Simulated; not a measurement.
# TmPrFe4, a composed functional: a self-consistent calculation at fixed positions

Program: an electronic-structure code (development build), plane waves with its own PAW datasets. The cell is a crystal's, with a point defect. It was generated, and needn't be a real material.

## Input

Lengths are in Å, energies in eV and positions fractional. Keys for the starting density, mixing and convergence are left out.

```yaml
crystal:
  lattice:
    - [0.079307, 3.513494, 3.55026]
    - [3.821224, -0.079554, 3.709121]
    - [3.670175, 3.521305, 0.071496]
  atoms:
    - { symbol: Tm, position: [0.012129, 0.0243, 0.975362] }
    - { symbol: Pr, position: [0.248, 0.232463, 0.249448] }
    - { symbol: Fe, position: [0.647129, 0.654414, 0.590514] }
    - { symbol: Fe, position: [0.095257, 0.62769, 0.661567] }
    - { symbol: Fe, position: [0.624074, 0.655065, 0.123844] }
    - { symbol: Fe, position: [0.623556, 0.080323, 0.636208] }
kpoints:
  mp_grid: { grid: [5, 4, 5], shift: [0.0, 0.0, 0.0] }
magnetization:
  spin_polarized: false
scf:
  occupations: { method: fermi_dirac }
  lower_state_search: "off"
hamiltonian:
  pseudopotentials: { kind: paw }
  xc:
    exchange: { pbe: { weight: 1.0, kappa: 0.559, mu: 0.2095 } }
    correlation: pbe
basis:
  ecutwfc: 420
```

## Result

- Free energy: -37698.0073 eV per cell, -6283.0012 eV per atom (its zero depends on the PAW datasets)
- Energy extrapolated to zero smearing: -37697.6020 eV per cell
- Valence electrons: 100
- k-points at the start of the run: 51
- Spin: not polarised

Electrons near each atom are the smooth valence density's integral over a sphere (radii in Å: Tm 1.40, Pr 1.40, Fe 1.40). The spheres may overlap, only waves up to 11 Å⁻¹ are summed, and the values aren't ionic charges.

| Atom | Electrons |
|---|---|
| Tm 1 | 21.13 |
| Pr 2 | 10.67 |
| Fe 3 | 15.87 |
| Fe 4 | 15.90 |
| Fe 5 | 15.88 |
| Fe 6 | 15.93 |

Long-wave Fourier components of the smooth valence density, as its integral over the cell times exp(-iG·r), in electrons:

| h k l | d, Å | Re | Im |
|---|---|---|---|
| 0 1 0 | 4.325 | 6.68 | 14.3 |
| 1 1 1 | 4.199 | -0.28 | -12.6 |
| 0 0 1 | 4.096 | 0.76 | 13.9 |
| 1 0 0 | 4.082 | 2.49 | 12.3 |
| 0 1 1 | 3.700 | 7.28 | -0.88 |
| 1 1 0 | 3.588 | -2.16 | -4.65 |
| 1 0 1 | 3.556 | 10.8 | 1.28 |
| 1 2 1 | 2.660 | 19.6 | -8.86 |
| 1 -1 0 | 2.588 | 19.0 | 3.86 |
| 0 1 -1 | 2.556 | 17.5 | -7.26 |
| 1 1 2 | 2.540 | 17.9 | 0.88 |
| 1 0 -1 | 2.499 | 17.8 | -9.98 |
| 2 1 1 | 2.497 | 17.7 | 0.21 |
| 0 2 1 | 2.274 | 21.9 | 16.7 |

This state isn't known to be the ground state.
